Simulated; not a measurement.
# Ni2B2Tm, PBE: a self-consistent calculation at fixed positions

Program: an electronic-structure code (development build), plane waves with its own PAW datasets. The cell is a known structure type with other elements put in, then strained and with its atoms displaced. It was generated, and needn't be a real material.

## Input

Lengths are in Å, energies in eV and positions fractional. Keys for the starting density, mixing and convergence are left out.

```yaml
crystal:
  lattice:
    - [-0.002842, 3.595177, -0.045373]
    - [3.601634, -0.002842, -0.016826]
    - [1.819917, 1.851505, -4.410136]
  atoms:
    - { symbol: Ni, position: [0.748878, 0.25941, 0.513136] }
    - { symbol: Ni, position: [0.255923, 0.759553, 0.502285] }
    - { symbol: B, position: [0.350497, 0.386594, 0.249741] }
    - { symbol: B, position: [0.634088, 0.62839, 0.743738] }
    - { symbol: Tm, position: [0.981557, 0.981349, 0.023078] }
kpoints:
  mp_grid: { grid: [6, 5, 4], shift: [0.0, 0.5, 0.5] }
magnetization:
  spin_polarized: false
scf:
  occupations: { method: fermi_dirac }
  lower_state_search: "off"
hamiltonian:
  pseudopotentials: { kind: paw }
  xc: pbe
basis:
  ecutwfc: 420
```

## Result

- Free energy: -24904.3635 eV per cell, -4980.8727 eV per atom (its zero depends on the PAW datasets)
- Energy extrapolated to zero smearing: -24904.1620 eV per cell
- Valence electrons: 65
- k-points at the start of the run: 60
- Spin: not polarised

Electrons near each atom are the smooth valence density's integral over a sphere (radii in Å: Ni 1.38, B 1.15, Tm 1.40). The spheres may overlap, only waves up to 11 Å⁻¹ are summed, and the values aren't ionic charges.

| Atom | Electrons |
|---|---|
| Ni 1 | 18.27 |
| Ni 2 | 18.24 |
| B 3 | 2.85 |
| B 4 | 2.88 |
| Tm 5 | 21.04 |

Long-wave Fourier components of the smooth valence density, as its integral over the cell times exp(-iG·r), in electrons:

| h k l | d, Å | Re | Im |
|---|---|---|---|
| 0 0 1 | 4.378 | -12.7 | -1.21 |
| 1 0 1 | 3.355 | 13.9 | -0.64 |
| 0 1 1 | 3.342 | 15.5 | -0.51 |
| 0 1 0 | 3.320 | 14.3 | 2.07 |
| 1 0 0 | 3.296 | 13.9 | 1.83 |
| 1 -1 0 | 2.546 | -8.71 | -0.93 |
| 1 1 1 | 2.542 | -8.58 | 4.36 |
| 1 0 2 | 2.294 | 15.0 | -2.29 |
| 0 1 2 | 2.278 | 12.4 | -1.99 |
| 0 1 -1 | 2.257 | 12.7 | 3.28 |
| 1 0 -1 | 2.238 | 14.8 | 3.38 |
| 1 1 2 | 2.222 | 35.1 | -4.60 |
| 1 -1 1 | 2.212 | 35.3 | -1.91 |
| 1 -1 -1 | 2.190 | 34.5 | 3.85 |

This state isn't known to be the ground state.
